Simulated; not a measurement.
# CdI, r2SCAN: a self-consistent calculation at fixed positions

Program: an electronic-structure code (development build), plane waves with its own PAW datasets. The cell is a known structure type with other elements put in, then strained and with its atoms displaced. It was generated, and needn't be a real material.

## Input

Lengths are in Å, energies in eV and positions fractional. Keys for the starting density, mixing and convergence are left out.

```yaml
crystal:
  lattice:
    - [-0.066905, 3.19193, 3.139947]
    - [3.179194, -0.119139, 3.192181]
    - [3.002522, 3.067492, 0.057533]
  atoms:
    - { symbol: Cd, position: [0.975844, 0.997959, 0.011839] }
    - { symbol: I, position: [0.23706, 0.284335, 0.22947] }
kpoints:
  mp_grid: { grid: [5, 5, 5], shift: [0.5, 0.5, 0.0] }
magnetization:
  spin_polarized: false
scf:
  occupations: { method: fermi_dirac }
  lower_state_search: "off"
hamiltonian:
  pseudopotentials: { kind: paw }
  xc: r2scan
basis:
  ecutwfc: 500
```

## Result

- Free energy: -15795.2148 eV per cell, -7897.6074 eV per atom (its zero depends on the PAW datasets)
- Energy extrapolated to zero smearing: -15795.1934 eV per cell
- Valence electrons: 37
- k-points at the start of the run: 63
- Spin: not polarised

Electrons near each atom are the smooth valence density's integral over a sphere (radii in Å: Cd 1.40, I 1.40). The spheres may overlap, only waves up to 11 Å⁻¹ are summed, and the values aren't ionic charges.

| Atom | Electrons |
|---|---|
| Cd 1 | 18.90 |
| I 2 | 15.23 |

Long-wave Fourier components of the smooth valence density, as its integral over the cell times exp(-iG·r), in electrons:

| h k l | d, Å | Re | Im |
|---|---|---|---|
| 0 1 0 | 3.770 | 12.7 | -11.4 |
| 1 0 0 | 3.686 | 15.9 | -9.43 |
| 1 1 1 | 3.586 | 14.9 | 12.9 |
| 0 0 1 | 3.498 | 16.2 | -12.4 |
| 1 0 1 | 3.182 | 3.59 | -1.13 |
| 1 1 0 | 3.136 | 3.28 | 3.69 |
| 0 1 1 | 3.116 | 3.41 | 0.05 |
| 1 -1 0 | 2.317 | 18.3 | 3.80 |
| 1 2 1 | 2.250 | 17.9 | -0.56 |
| 2 1 1 | 2.238 | 17.7 | 3.09 |
| 0 1 -1 | 2.229 | 17.4 | -1.60 |
| 1 0 -1 | 2.172 | 17.1 | 1.94 |
| 1 1 2 | 2.145 | 17.1 | 1.03 |
| 1 -1 1 | 1.959 | 11.6 | -5.15 |

This state isn't known to be the ground state.
